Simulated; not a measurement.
# TmGa3, a composed functional: a self-consistent calculation at fixed positions

Program: an electronic-structure code (development build), plane waves with its own PAW datasets. The cell matches entry 4001870 of the Crystallography Open Database, at 1.010 times its volume per atom.

## Input

Lengths are in Å, energies in eV and positions fractional. Keys for the starting density, mixing and convergence are left out.

```yaml
crystal:
  lattice:
    - [4.21704928, 0.0, 0.0]
    - [0.0, 4.21704928, 0.0]
    - [0.0, 0.0, 4.21704928]
  atoms:
    - { symbol: Tm, position: [0.0, 0.0, 0.0] }
    - { symbol: Ga, position: [0.0, 0.5, 0.5] }
    - { symbol: Ga, position: [0.5, 0.0, 0.5] }
    - { symbol: Ga, position: [0.5, 0.5, 0.0] }
kpoints:
  mp_grid: { grid: [4, 4, 4], shift: [0.5, 0.5, 0.5] }
magnetization:
  spin_polarized: false
scf:
  occupations: { method: fermi_dirac, width: 0.1315 }
  lower_state_search: "off"
hamiltonian:
  pseudopotentials: { kind: paw }
  xc: { exchange: { slater: 0.8, pbe: 0.2 }, correlation: lyp }
basis:
  ecutwfc: 420
```

## Result

- Free energy: -23740.0125 eV per cell, -5935.0031 eV per atom (its zero depends on the PAW datasets)
- Energy extrapolated to zero smearing: -23739.7697 eV per cell
- Valence electrons: 62
- k-points at the start of the run: 4
- Spin: not polarised

Electrons near each atom are the smooth valence density's integral over a sphere (radii in Å: Tm 1.40, Ga 1.40). The spheres may overlap, only waves up to 11 Å⁻¹ are summed, and the values aren't ionic charges.

| Atom | Electrons |
|---|---|
| Tm 1 | 20.99 |
| Ga 2 | 11.95 |
| Ga 3 | 11.95 |
| Ga 4 | 11.95 |

Long-wave Fourier components of the smooth valence density, as its integral over the cell times exp(-iG·r), in electrons:

| h k l | d, Å | Re | Im |
|---|---|---|---|
| 0 0 1 | 4.217 | 7.97 | 0.00 |
| 0 1 0 | 4.217 | 7.97 | 0.00 |
| 1 0 0 | 4.217 | 7.97 | 0.00 |
| 0 1 1 | 2.982 | 6.59 | 0.00 |
| 0 1 -1 | 2.982 | 6.59 | 0.00 |
| 1 0 1 | 2.982 | 6.59 | 0.00 |
| 1 0 -1 | 2.982 | 6.59 | 0.00 |
| 1 1 0 | 2.982 | 6.59 | 0.00 |
| 1 -1 0 | 2.982 | 6.59 | 0.00 |
| 1 1 1 | 2.435 | 37.6 | 0.00 |
| 1 1 -1 | 2.435 | 37.6 | 0.00 |
| 1 -1 1 | 2.435 | 37.6 | 0.00 |
| 1 -1 -1 | 2.435 | 37.6 | 0.00 |
| 0 0 2 | 2.108 | 33.7 | 0.00 |

This state isn't known to be the ground state.
